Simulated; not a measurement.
# TmPt3, PBEsol: a self-consistent calculation at fixed positions

Program: an electronic-structure code (development build), plane waves with its own PAW datasets. The cell matches entry 1523571 of the Crystallography Open Database, at 1.040 times its volume per atom.

## Input

Lengths are in Å, energies in eV and positions fractional. Keys for the starting density, mixing and convergence are left out.

```yaml
crystal:
  lattice:
    - [4.093787, 0.0, 0.0]
    - [0.0, 4.093787, 0.0]
    - [0.0, 0.0, 4.093787]
  atoms:
    - { symbol: Tm, position: [0.0, 0.0, 0.0] }
    - { symbol: Pt, position: [0.0, 0.5, 0.5] }
    - { symbol: Pt, position: [0.5, 0.0, 0.5] }
    - { symbol: Pt, position: [0.5, 0.5, 0.0] }
kpoints:
  mp_grid: { grid: [5, 5, 5], shift: [0.0, 0.0, 0.0] }
magnetization:
  spin_polarized: false
scf:
  occupations: { method: fermi_dirac }
  lower_state_search: "off"
hamiltonian:
  pseudopotentials: { kind: paw }
  xc: pbesol
basis:
  ecutwfc: 420
```

## Result

- Free energy: -49949.9897 eV per cell, -12487.4974 eV per atom (its zero depends on the PAW datasets)
- Energy extrapolated to zero smearing: -49949.7172 eV per cell
- Valence electrons: 77
- k-points at the start of the run: 10
- Spin: not polarised

Electrons near each atom are the smooth valence density's integral over a sphere (radii in Å: Tm 1.40, Pt 1.40). The spheres may overlap, only waves up to 11 Å⁻¹ are summed, and the values aren't ionic charges.

| Atom | Electrons |
|---|---|
| Tm 1 | 21.13 |
| Pt 2 | 16.97 |
| Pt 3 | 16.97 |
| Pt 4 | 16.97 |

Long-wave Fourier components of the smooth valence density, as its integral over the cell times exp(-iG·r), in electrons:

| h k l | d, Å | Re | Im |
|---|---|---|---|
| 0 0 1 | 4.094 | 4.74 | 0.00 |
| 0 1 0 | 4.094 | 4.74 | 0.00 |
| 1 0 0 | 4.094 | 4.74 | 0.00 |
| 0 1 1 | 2.895 | 4.91 | 0.00 |
| 0 1 -1 | 2.895 | 4.91 | 0.00 |
| 1 0 1 | 2.895 | 4.91 | 0.00 |
| 1 0 -1 | 2.895 | 4.91 | 0.00 |
| 1 1 0 | 2.895 | 4.91 | 0.00 |
| 1 -1 0 | 2.895 | 4.91 | 0.00 |
| 1 1 1 | 2.364 | 38.0 | 0.00 |
| 1 1 -1 | 2.364 | 38.0 | 0.00 |
| 1 -1 1 | 2.364 | 38.0 | 0.00 |
| 1 -1 -1 | 2.364 | 38.0 | 0.00 |
| 0 0 2 | 2.047 | 31.6 | 0.00 |

This state isn't known to be the ground state.
